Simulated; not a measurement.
# Se2O8La4, PBE: a self-consistent calculation at fixed positions

Program: an electronic-structure code (development build), plane waves with its own PAW datasets. The cell is a known structure type with other elements put in, then strained and with its atoms displaced. It was generated, and needn't be a real material.

## Input

Lengths are in Å, energies in eV and positions fractional. Keys for the starting density, mixing and convergence are left out.

```yaml
crystal:
  lattice:
    - [-3.239088, 0.000559, 5.400499]
    - [3.243608, 0.00298, 5.403212]
    - [3.243847, 6.694507, 0.003548]
  atoms:
    - { symbol: Se, position: [0.117547, 0.129234, 0.247904] }
    - { symbol: Se, position: [0.877157, 0.875606, 0.752238] }
    - { symbol: O, position: [0.303857, 0.13629, 0.102698] }
    - { symbol: O, position: [0.140684, 0.305566, 0.39735] }
    - { symbol: O, position: [0.263314, 0.797383, 0.400972] }
    - { symbol: O, position: [0.798159, 0.260243, 0.100857] }
    - { symbol: O, position: [0.695834, 0.863727, 0.901882] }
    - { symbol: O, position: [0.861546, 0.696215, 0.60471] }
    - { symbol: O, position: [0.740623, 0.197584, 0.59977] }
    - { symbol: O, position: [0.20514, 0.74333, 0.894854] }
    - { symbol: La, position: [0.443444, 0.438455, 0.252933] }
    - { symbol: La, position: [0.807859, 0.806749, 0.252722] }
    - { symbol: La, position: [0.55979, 0.558316, 0.749028] }
    - { symbol: La, position: [0.185661, 0.195387, 0.747808] }
kpoints:
  mp_grid: { grid: [4, 4, 3], shift: [0.5, 0.0, 0.0] }
magnetization:
  spin_polarized: false
scf:
  occupations: { method: fermi_dirac }
  lower_state_search: "off"
hamiltonian:
  pseudopotentials: { kind: paw }
  xc: pbe
basis:
  ecutwfc: 420
```

## Result

- Free energy: -40477.3612 eV per cell, -2891.2401 eV per atom (its zero depends on the PAW datasets)
- Energy extrapolated to zero smearing: -40477.1799 eV per cell
- Valence electrons: 124
- k-points at the start of the run: 24
- Spin: not polarised

Electrons near each atom are the smooth valence density's integral over a sphere (radii in Å: Se 1.40, O 0.95, La 1.40). The spheres may overlap, only waves up to 11 Å⁻¹ are summed, and the values aren't ionic charges.

| Atom | Electrons |
|---|---|
| Se 1 | 16.96 |
| Se 2 | 16.97 |
| O 3 | 5.74 |
| O 4 | 5.74 |
| O 5 | 5.73 |
| O 6 | 5.78 |
| O 7 | 5.73 |
| O 8 | 5.75 |
| O 9 | 5.77 |
| O 10 | 5.75 |
| La 11 | 8.28 |
| La 12 | 8.29 |
| La 13 | 8.29 |
| La 14 | 8.28 |

Long-wave Fourier components of the smooth valence density, as its integral over the cell times exp(-iG·r), in electrons:

| h k l | d, Å | Re | Im |
|---|---|---|---|
| 0 0 1 | 6.693 | -0.10 | 0.07 |
| 1 1 0 | 5.402 | 0.40 | -0.23 |
| 0 1 1 | 5.137 | -16.5 | 0.21 |
| 0 1 0 | 5.134 | 16.4 | -0.37 |
| 1 0 -1 | 5.133 | 16.3 | 0.07 |
| 1 0 0 | 5.132 | 17.0 | 0.51 |
| 1 1 1 | 4.205 | -17.1 | 0.00 |
| 1 1 -1 | 4.202 | 17.0 | -0.64 |
| 0 1 2 | 3.482 | -25.3 | 0.07 |
| 1 0 -2 | 3.480 | -25.9 | 0.20 |
| 1 0 1 | 3.479 | -24.5 | 0.32 |
| 0 1 -1 | 3.479 | 26.3 | -0.26 |
| 0 0 2 | 3.347 | -30.7 | 0.18 |
| 1 -1 -1 | 3.241 | -0.50 | -0.04 |

This state isn't known to be the ground state.
